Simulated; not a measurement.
# Te4Er2Al2, r2SCAN: a self-consistent calculation at fixed positions

Program: an electronic-structure code (development build), plane waves with its own PAW datasets. The cell is a known structure type with other elements put in, at an estimated volume. It was generated, and needn't be a real material.

## Input

Lengths are in Å, energies in eV and positions fractional. Keys for the starting density, mixing and convergence are left out.

```yaml
crystal:
  lattice:
    - [0.0, 6.147452, 0.0]
    - [6.147452, 0.0, 0.0]
    - [3.073726, 3.073726, -6.071329]
  atoms:
    - { symbol: Te, position: [0.375, 0.375, 0.75] }
    - { symbol: Te, position: [0.625, 0.125, 0.25] }
    - { symbol: Te, position: [0.875, 0.875, 0.75] }
    - { symbol: Te, position: [0.125, 0.625, 0.25] }
    - { symbol: Er, position: [0.0, 0.0, 0.0] }
    - { symbol: Er, position: [0.75, 0.25, 0.5] }
    - { symbol: Al, position: [0.5, 0.5, 0.0] }
    - { symbol: Al, position: [0.25, 0.75, 0.5] }
kpoints:
  mp_grid: { grid: [4, 4, 3], shift: [0.0, 0.0, 0.0] }
magnetization:
  spin_polarized: false
scf:
  occupations: { method: gaussian, width: 0.195 }
  lower_state_search: standard
hamiltonian:
  pseudopotentials: { kind: paw }
  xc: r2scan
basis:
  ecutwfc: 500
```

## Result

- Free energy: -53254.9483 eV per cell, -6656.8685 eV per atom (its zero depends on the PAW datasets)
- Energy extrapolated to zero smearing: -53254.6622 eV per cell
- Valence electrons: 114
- k-points at the start of the run: 17
- Spin: not polarised

Electrons near each atom are the smooth valence density's integral over a sphere (radii in Å: Te 1.40, Er 1.40, Al 1.40). The spheres may overlap, only waves up to 11 Å⁻¹ are summed, and the values aren't ionic charges.

| Atom | Electrons |
|---|---|
| Te 1 | 14.46 |
| Te 2 | 14.46 |
| Te 3 | 14.46 |
| Te 4 | 14.46 |
| Er 5 | 20.43 |
| Er 6 | 20.43 |
| Al 7 | 2.04 |
| Al 8 | 2.04 |

Long-wave Fourier components of the smooth valence density, as its integral over the cell times exp(-iG·r), in electrons:

| h k l | d, Å | Re | Im |
|---|---|---|---|
| 0 1 0 | 5.485 | 17.2 | -17.2 |
| 0 1 1 | 5.485 | 17.2 | 17.2 |
| 1 0 0 | 5.485 | 17.2 | 17.2 |
| 1 0 1 | 5.485 | 17.2 | -17.2 |
| 1 1 0 | 3.534 | 33.7 | 43.1 |
| 1 1 2 | 3.534 | 33.7 | -43.1 |
| 1 -1 1 | 3.534 | 33.7 | 43.1 |
| 1 -1 -1 | 3.534 | 33.7 | -43.1 |
| 0 1 2 | 3.381 | 15.0 | -15.0 |
| 0 1 -1 | 3.381 | 15.0 | 15.0 |
| 1 0 2 | 3.381 | 15.0 | 15.0 |
| 1 0 -1 | 3.381 | 15.0 | -15.0 |
| 0 2 1 | 3.074 | -7.70 | 0.00 |
| 2 0 1 | 3.074 | -7.70 | 0.00 |

This state isn't known to be the ground state.
